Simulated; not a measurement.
# La2Sn4Au4, PBE: a self-consistent calculation at fixed positions

Program: an electronic-structure code (development build), plane waves with its own PAW datasets. The cell is disordered. It was generated, and needn't be a real material.

## Input

Lengths are in Å, energies in eV and positions fractional. Keys for the starting density, mixing and convergence are left out.

```yaml
crystal:
  lattice:
    - [6.114576, -0.260136, -1.526455]
    - [0.94361, 4.973983, -0.265025]
    - [0.404817, 0.275804, 7.495077]
  atoms:
    - { symbol: La, position: [0.393605, 0.127355, 0.386672] }
    - { symbol: La, position: [0.162619, 0.337285, 0.812928] }
    - { symbol: Sn, position: [0.114115, 0.812938, 0.571033] }
    - { symbol: Sn, position: [0.509731, 0.862539, 0.760469] }
    - { symbol: Sn, position: [0.844638, 0.976005, 0.27128] }
    - { symbol: Sn, position: [0.319469, 0.815112, 0.038826] }
    - { symbol: Au, position: [0.734473, 0.556858, 0.54737] }
    - { symbol: Au, position: [0.915739, 0.892534, 0.859313] }
    - { symbol: Au, position: [0.980285, 0.448945, 0.164093] }
    - { symbol: Au, position: [0.577022, 0.361308, 0.08637] }
kpoints:
  mp_grid: { grid: [3, 4, 3], shift: [0.0, 0.0, 0.5] }
magnetization:
  spin_polarized: false
scf:
  occupations: { method: fermi_dirac }
  lower_state_search: "off"
hamiltonian:
  pseudopotentials: { kind: paw }
  xc: pbe
basis:
  ecutwfc: 420
```

## Result

- Free energy: -89194.0177 eV per cell, -8919.4018 eV per atom (its zero depends on the PAW datasets)
- Energy extrapolated to zero smearing: -89193.9377 eV per cell
- Valence electrons: 154
- k-points at the start of the run: 19
- Spin: not polarised

Electrons near each atom are the smooth valence density's integral over a sphere (radii in Å: La 1.40, Sn 1.40, Au 1.40). The spheres may overlap, only waves up to 11 Å⁻¹ are summed, and the values aren't ionic charges.

| Atom | Electrons |
|---|---|
| La 1 | 8.33 |
| La 2 | 8.42 |
| Sn 3 | 12.62 |
| Sn 4 | 12.63 |
| Sn 5 | 12.42 |
| Sn 6 | 12.59 |
| Au 7 | 17.85 |
| Au 8 | 18.06 |
| Au 9 | 17.92 |
| Au 10 | 18.05 |

Long-wave Fourier components of the smooth valence density, as its integral over the cell times exp(-iG·r), in electrons:

| h k l | d, Å | Re | Im |
|---|---|---|---|
| 0 0 1 | 7.371 | 14.9 | -0.46 |
| 1 0 0 | 6.118 | 11.2 | 14.6 |
| 1 0 -1 | 5.227 | -8.64 | -4.86 |
| 0 1 0 | 5.009 | 0.76 | 17.6 |
| 1 0 1 | 4.318 | 4.09 | -7.50 |
| 1 1 0 | 4.207 | 2.63 | -1.78 |
| 0 1 1 | 4.189 | -24.4 | 4.19 |
| 0 1 -1 | 4.098 | 24.3 | -21.8 |
| 1 1 -1 | 3.844 | 6.54 | 12.8 |
| 0 0 2 | 3.686 | 1.29 | -17.5 |
| 1 -1 0 | 3.612 | -0.97 | -19.5 |
| 1 1 1 | 3.489 | 13.6 | 6.04 |
| 1 0 -2 | 3.465 | -15.2 | -10.0 |
| 1 -1 -1 | 3.425 | -4.06 | 0.47 |

This state isn't known to be the ground state.
